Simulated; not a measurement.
# S4Br4Sb4, r2SCAN: a self-consistent calculation at fixed positions

Program: an electronic-structure code (development build), plane waves with its own PAW datasets. The cell matches entry 1535783 of the Crystallography Open Database, at 0.991 times its volume per atom.

## Input

Lengths are in Å, energies in eV and positions fractional. Keys for the starting density, mixing and convergence are left out.

```yaml
crystal:
  lattice:
    - [8.17507225, 0.0, 0.0]
    - [0.0, 9.6705123, 0.0]
    - [0.0, 0.0, 3.93799212]
  atoms:
    - { symbol: S, position: [0.825, 0.08, 0.25] }
    - { symbol: S, position: [0.175, 0.92, 0.75] }
    - { symbol: S, position: [0.325, 0.42, 0.25] }
    - { symbol: S, position: [0.675, 0.58, 0.75] }
    - { symbol: Br, position: [0.515, 0.835, 0.25] }
    - { symbol: Br, position: [0.485, 0.165, 0.75] }
    - { symbol: Br, position: [0.015, 0.665, 0.25] }
    - { symbol: Br, position: [0.985, 0.335, 0.75] }
    - { symbol: Sb, position: [0.12, 0.145, 0.25] }
    - { symbol: Sb, position: [0.88, 0.855, 0.75] }
    - { symbol: Sb, position: [0.62, 0.355, 0.25] }
    - { symbol: Sb, position: [0.38, 0.645, 0.75] }
kpoints:
  mp_grid: { grid: [3, 2, 5], shift: [0.5, 0.0, 0.0] }
magnetization:
  spin_polarized: false
scf:
  occupations: { method: fermi_dirac }
  lower_state_search: "off"
hamiltonian:
  pseudopotentials: { kind: paw }
  xc: r2scan
total_charge: 2
basis:
  ecutwfc: 500
```

## Result

- Free energy: -40807.0665 eV per cell, -3400.5889 eV per atom (its zero depends on the PAW datasets)
- Energy extrapolated to zero smearing: -40806.9304 eV per cell
- Valence electrons: 110
- k-points at the start of the run: 12
- Spin: not polarised

Electrons near each atom are the smooth valence density's integral over a sphere (radii in Å: S 1.32, Br 1.40, Sb 1.40). The spheres may overlap, only waves up to 11 Å⁻¹ are summed, and the values aren't ionic charges.

| Atom | Electrons |
|---|---|
| S 1 | 5.09 |
| S 2 | 5.09 |
| S 3 | 5.09 |
| S 4 | 5.09 |
| Br 5 | 5.94 |
| Br 6 | 5.94 |
| Br 7 | 5.94 |
| Br 8 | 5.94 |
| Sb 9 | 12.68 |
| Sb 10 | 12.68 |
| Sb 11 | 12.68 |
| Sb 12 | 12.68 |

Long-wave Fourier components of the smooth valence density, as its integral over the cell times exp(-iG·r), in electrons:

| h k l | d, Å | Re | Im |
|---|---|---|---|
| 1 1 0 | 6.243 | 19.1 | 0.00 |
| 1 -1 0 | 6.243 | 19.1 | 0.00 |
| 0 2 0 | 4.835 | -11.7 | 0.00 |
| 1 2 0 | 4.162 | -18.4 | 0.00 |
| 1 -2 0 | 4.162 | 18.4 | 0.00 |
| 2 0 0 | 4.088 | 10.7 | 0.00 |
| 2 1 0 | 3.765 | -24.1 | 0.00 |
| 2 -1 0 | 3.765 | 24.1 | 0.00 |
| 0 1 1 | 3.647 | -25.0 | 0.00 |
| 0 1 -1 | 3.647 | 25.0 | 0.00 |
| 1 1 1 | 3.331 | -5.95 | 0.00 |
| 1 1 -1 | 3.331 | 5.95 | 0.00 |
| 1 -1 1 | 3.331 | -5.95 | 0.00 |
| 1 -1 -1 | 3.331 | 5.95 | 0.00 |

This state isn't known to be the ground state.
